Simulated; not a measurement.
# Tl, PBE: a self-consistent calculation at fixed positions

Program: an electronic-structure code (development build), plane waves with its own PAW datasets. The cell is a known structure type with other elements put in, then strained and with its atoms displaced. It was generated, and needn't be a real material.

## Input

Lengths are in Å, energies in eV and positions fractional. Keys for the starting density, mixing and convergence are left out.

```yaml
crystal:
  lattice:
    - [0.00969, 2.338075, 2.322791]
    - [2.389196, -0.023137, 2.355618]
    - [2.373042, 2.354749, -0.006984]
  atoms:
    - { symbol: Tl, position: [0.875821, 0.956302, 0.08239] }
kpoints:
  mp_grid: { grid: [7, 6, 7], shift: [0.5, 0.0, 0.5] }
magnetization:
  spin_polarized: false
scf:
  occupations: { method: fermi_dirac, width: 0.0402 }
  lower_state_search: "off"
hamiltonian:
  pseudopotentials: { kind: paw }
  xc: pbe
basis:
  ecutwfc: 420
```

## Result

- Free energy: -11444.0690 eV per cell, -11444.0690 eV per atom (its zero depends on the PAW datasets)
- Energy extrapolated to zero smearing: -11444.0684 eV per cell
- Valence electrons: 13
- k-points at the start of the run: 148
- Spin: not polarised

Electrons near each atom are the smooth valence density's integral over a sphere (radii in Å: Tl 1.40). The spheres may overlap, only waves up to 11 Å⁻¹ are summed, and the values aren't ionic charges.

| Atom | Electrons |
|---|---|
| Tl 1 | 11.29 |

Long-wave Fourier components of the smooth valence density, as its integral over the cell times exp(-iG·r), in electrons:

| h k l | d, Å | Re | Im |
|---|---|---|---|
| 0 1 0 | 2.752 | 6.00 | 1.69 |
| 0 0 1 | 2.727 | 5.36 | -3.06 |
| 1 1 1 | 2.716 | 5.26 | 3.13 |
| 1 0 0 | 2.701 | 4.34 | 4.29 |
| 0 1 1 | 2.376 | 4.95 | -1.23 |
| 1 0 1 | 2.358 | 4.86 | 1.31 |
| 1 1 0 | 2.342 | 2.46 | 4.34 |
| 1 2 1 | 1.677 | 1.78 | 1.88 |
| 0 1 -1 | 1.676 | 1.82 | 1.84 |
| 1 -1 0 | 1.676 | 2.26 | 1.25 |
| 1 1 2 | 1.671 | 2.57 | 0.05 |
| 1 0 -1 | 1.659 | 0.68 | 2.43 |
| 2 1 1 | 1.648 | 0.62 | 2.40 |
| 0 2 1 | 1.438 | 1.67 | 0.05 |

This state isn't known to be the ground state.
